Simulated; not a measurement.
# I6Tl2Pb2, PBE: a self-consistent calculation at fixed positions

Program: an electronic-structure code (development build), plane waves with its own PAW datasets. The cell is a slab in vacuum. It was generated, and needn't be a real material.

## Input

Lengths are in Å, energies in eV and positions fractional. Keys for the starting density, mixing and convergence are left out.

```yaml
crystal:
  lattice:
    - [8.045521, 0.0, 0.0]
    - [-0.387868, 12.206574, 0.0]
    - [0.0, 0.0, 13.440656]
  atoms:
    - { symbol: I, position: [0.197326, 0.755538, 0.121095] }
    - { symbol: I, position: [0.950647, 0.273662, 0.177339] }
    - { symbol: Tl, position: [0.631412, 0.765577, 0.25651] }
    - { symbol: Tl, position: [0.598607, 0.26842, 0.088807] }
    - { symbol: I, position: [0.734533, 0.912547, 0.033723] }
    - { symbol: I, position: [0.426372, 0.463087, 0.299519] }
    - { symbol: I, position: [0.4418, 0.064266, 0.270371] }
    - { symbol: I, position: [0.754684, 0.576565, 0.040646] }
    - { symbol: Pb, position: [0.143661, 0.03376, 0.152402] }
    - { symbol: Pb, position: [0.050571, 0.528966, 0.173289] }
kpoints:
  mp_grid: { grid: [3, 2, 1], shift: [0.5, 0.0, 0.0] }
magnetization:
  spin_polarized: false
scf:
  occupations: { method: gaussian, width: 0.0209 }
  lower_state_search: "off"
hamiltonian:
  pseudopotentials: { kind: paw }
  xc: pbe
basis:
  ecutwfc: 420
```

## Result

- Free energy: -91781.8542 eV per cell, -9178.1854 eV per atom (its zero depends on the PAW datasets)
- Energy extrapolated to zero smearing: -91781.8542 eV per cell
- Valence electrons: 156
- k-points at the start of the run: 4
- Spin: not polarised

Electrons near each atom are the smooth valence density's integral over a sphere (radii in Å: I 1.40, Tl 1.40, Pb 1.40). The spheres may overlap, only waves up to 11 Å⁻¹ are summed, and the values aren't ionic charges.

| Atom | Electrons |
|---|---|
| I 1 | 15.05 |
| I 2 | 15.08 |
| Tl 3 | 11.07 |
| Tl 4 | 11.11 |
| I 5 | 15.03 |
| I 6 | 15.04 |
| I 7 | 15.07 |
| I 8 | 15.05 |
| Pb 9 | 11.76 |
| Pb 10 | 11.79 |

Long-wave Fourier components of the smooth valence density, as the integral over the cell of the density times exp(-iG·r), in electrons:

| h k l | d, Å | Re | Im |
|---|---|---|---|
| 0 0 1 | 13.441 | 68.2 | -108 |
| 0 1 0 | 12.207 | -3.72 | 5.85 |
| 0 1 1 | 9.036 | -1.80 | 14.6 |
| 0 1 -1 | 9.036 | 6.16 | 7.87 |
| 1 0 0 | 8.041 | -7.78 | 10.4 |
| 1 0 1 | 6.901 | 7.12 | 29.8 |
| 1 0 -1 | 6.901 | 27.2 | 15.0 |
| 1 -1 0 | 6.815 | -4.23 | -6.13 |
| 0 0 2 | 6.720 | -25.3 | -58.1 |
| 1 1 0 | 6.619 | -9.55 | -4.54 |
| 0 2 0 | 6.103 | 10.1 | -1.70 |
| 1 -1 1 | 6.079 | -9.07 | -1.71 |
| 1 -1 -1 | 6.079 | -7.48 | -16.9 |
| 1 1 1 | 5.938 | -8.37 | 1.59 |

This state isn't known to be the ground state.
